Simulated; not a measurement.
# La2Fe2As2O2, r2SCANh: a self-consistent calculation at fixed positions

Program: an electronic-structure code (development build), plane waves with its own PAW datasets. The cell is strained, with displaced atoms. It was generated, and needn't be a real material.

## Input

Lengths are in Å, energies in eV and positions fractional. Keys for the starting density, mixing and convergence are left out.

```yaml
crystal:
  lattice:
    - [3.923087, 0.012082, 0.03499]
    - [0.012082, 3.887865, 0.065573]
    - [0.075791, 0.142038, 8.665655]
  atoms:
    - { symbol: La, position: [0.253792, 0.239187, 0.136405] }
    - { symbol: La, position: [0.757929, 0.739411, 0.856847] }
    - { symbol: Fe, position: [0.746426, 0.242621, 0.497931] }
    - { symbol: Fe, position: [0.249156, 0.735153, 0.497579] }
    - { symbol: As, position: [0.240381, 0.257466, 0.651865] }
    - { symbol: As, position: [0.723304, 0.757128, 0.359703] }
    - { symbol: O, position: [0.741627, 0.238432, 0.009069] }
    - { symbol: O, position: [0.26139, 0.769656, 0.995224] }
kpoints:
  mp_grid: { grid: [3, 3, 1], shift: [0, 0, 0] }
magnetization:
  spin_polarized: false
scf:
  occupations: { method: fermi_dirac }
hamiltonian:
  pseudopotentials: { kind: paw }
  xc: r2scanh
basis:
  ecutwfc: 500
```

## Result

The hybrid ran on the mesh above. Its free energy and density were then corrected to a 5×5×2 mesh, by adding the change that an r2SCAN run showed between the two meshes.

- Free energy: -32372.1739 eV per cell, -4046.5217 eV per atom (its zero depends on the PAW datasets)
- Valence electrons: 96
- k-points at the start of the run: 5
- Spin: not polarised

Electrons near each atom are the smooth valence density's integral over a sphere (radii in Å: La 1.40, Fe 1.40, As 1.40, O 0.95). The spheres may overlap, only waves up to 11 Å⁻¹ are summed, and the values aren't ionic charges.

| Atom | Electrons |
|---|---|
| La 1 | 8.42 |
| La 2 | 8.34 |
| Fe 3 | 16.11 |
| Fe 4 | 16.16 |
| As 5 | 14.49 |
| As 6 | 14.62 |
| O 7 | 5.84 |
| O 8 | 5.83 |

Long-wave Fourier components of the smooth valence density, as its integral over the cell times exp(-iG·r), in electrons:

| h k l | d, Å | Re | Im |
|---|---|---|---|
| 0 0 1 | 8.661 | -24.0 | 0.30 |
| 0 0 2 | 4.330 | 28.9 | 0.81 |
| 1 0 0 | 3.923 | -1.97 | -0.17 |
| 0 1 0 | 3.886 | 0.40 | -0.10 |
| 1 0 1 | 3.597 | 10.5 | 1.56 |
| 0 1 1 | 3.590 | 10.9 | -2.17 |
| 1 0 -1 | 3.550 | -9.55 | -3.04 |
| 0 1 -1 | 3.502 | -7.76 | 0.52 |
| 0 1 2 | 2.941 | -27.1 | 1.40 |
| 1 0 2 | 2.933 | -26.4 | -0.81 |
| 0 0 3 | 2.887 | -1.98 | -3.72 |
| 1 0 -2 | 2.882 | 24.6 | 2.98 |
| 0 1 -2 | 2.846 | 27.1 | 0.69 |
| 1 1 0 | 2.769 | 4.37 | 0.01 |

This state isn't known to be the ground state.
